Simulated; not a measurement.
# La4Ni2O8, a composed functional: a self-consistent calculation at fixed positions

Program: an electronic-structure code (development build), plane waves with its own PAW datasets. The cell is a slab in vacuum. It was generated, and needn't be a real material.

## Input

Lengths are in Å, energies in eV and positions fractional. Keys for the starting density, mixing and convergence are left out.

```yaml
crystal:
  lattice:
    - [8.778003, 0.0, 0.0]
    - [-0.848434, -3.76328, 0.0]
    - [0.0, 0.0, 18.258114]
  atoms:
    - { symbol: La, position: [0.227101, 0.593434, 0.025111] }
    - { symbol: La, position: [0.914081, 0.407189, 0.176706] }
    - { symbol: La, position: [0.597582, 0.287772, 0.051567] }
    - { symbol: La, position: [0.307946, 0.172241, 0.210159] }
    - { symbol: Ni, position: [0.907339, 0.938683, 0.032483] }
    - { symbol: Ni, position: [0.619114, 0.831932, 0.210383] }
    - { symbol: O, position: [0.935828, 0.393802, 0.041822] }
    - { symbol: O, position: [0.617693, 0.352437, 0.193828] }
    - { symbol: O, position: [0.775726, 0.88603, 0.118081] }
    - { symbol: O, position: [0.466542, 0.687991, 0.276926] }
    - { symbol: O, position: [0.402922, 0.685501, 0.11702] }
    - { symbol: O, position: [0.126973, 0.506927, 0.279374] }
    - { symbol: O, position: [0.106044, 0.067188, 0.126912] }
    - { symbol: O, position: [0.790726, 0.926142, 0.28368] }
kpoints:
  mp_grid: { grid: [2, 5, 1], shift: [0.5, 0.0, 0.0] }
magnetization:
  spin_polarized: false
scf:
  occupations: { method: fermi_dirac }
  lower_state_search: "off"
hamiltonian:
  pseudopotentials: { kind: paw }
  xc: { exchange: { rpbe: 0.58, rpw86: 0.42 }, correlation: lda }
basis:
  ecutwfc: 420
```

## Result

- Free energy: -41782.7141 eV per cell, -2984.4796 eV per atom (its zero depends on the PAW datasets)
- Energy extrapolated to zero smearing: -41782.4859 eV per cell
- Valence electrons: 128
- k-points at the start of the run: 5
- Spin: not polarised

Electrons near each atom are the smooth valence density's integral over a sphere (radii in Å: La 1.40, Ni 1.38, O 0.95). The spheres may overlap, only waves up to 11 Å⁻¹ are summed, and the values aren't ionic charges.

| Atom | Electrons |
|---|---|
| La 1 | 8.24 |
| La 2 | 8.21 |
| La 3 | 8.14 |
| La 4 | 8.19 |
| Ni 5 | 18.13 |
| Ni 6 | 18.17 |
| O 7 | 5.75 |
| O 8 | 5.68 |
| O 9 | 5.73 |
| O 10 | 5.53 |
| O 11 | 5.67 |
| O 12 | 5.42 |
| O 13 | 5.67 |
| O 14 | 5.36 |

Long-wave Fourier components of the smooth valence density, as its integral over the cell times exp(-iG·r), in electrons:

| h k l | d, Å | Re | Im |
|---|---|---|---|
| 0 0 1 | 18.258 | 66.9 | -82.9 |
| 0 0 2 | 9.129 | -11.5 | -53.7 |
| 1 0 0 | 8.563 | 2.01 | 18.7 |
| 1 0 1 | 7.753 | 24.6 | 20.2 |
| 1 0 -1 | 7.753 | -0.99 | 1.14 |
| 1 0 2 | 6.245 | 35.9 | -2.81 |
| 1 0 -2 | 6.245 | 14.1 | -1.38 |
| 0 0 3 | 6.086 | -1.96 | -0.56 |
| 1 0 3 | 4.961 | 19.2 | -21.7 |
| 1 0 -3 | 4.961 | 17.8 | 15.1 |
| 0 0 4 | 4.564 | 27.3 | -8.93 |
| 2 0 0 | 4.282 | 3.89 | 0.61 |
| 2 0 1 | 4.168 | -4.11 | 9.34 |
| 2 0 -1 | 4.168 | 13.8 | 10.2 |

This state isn't known to be the ground state.
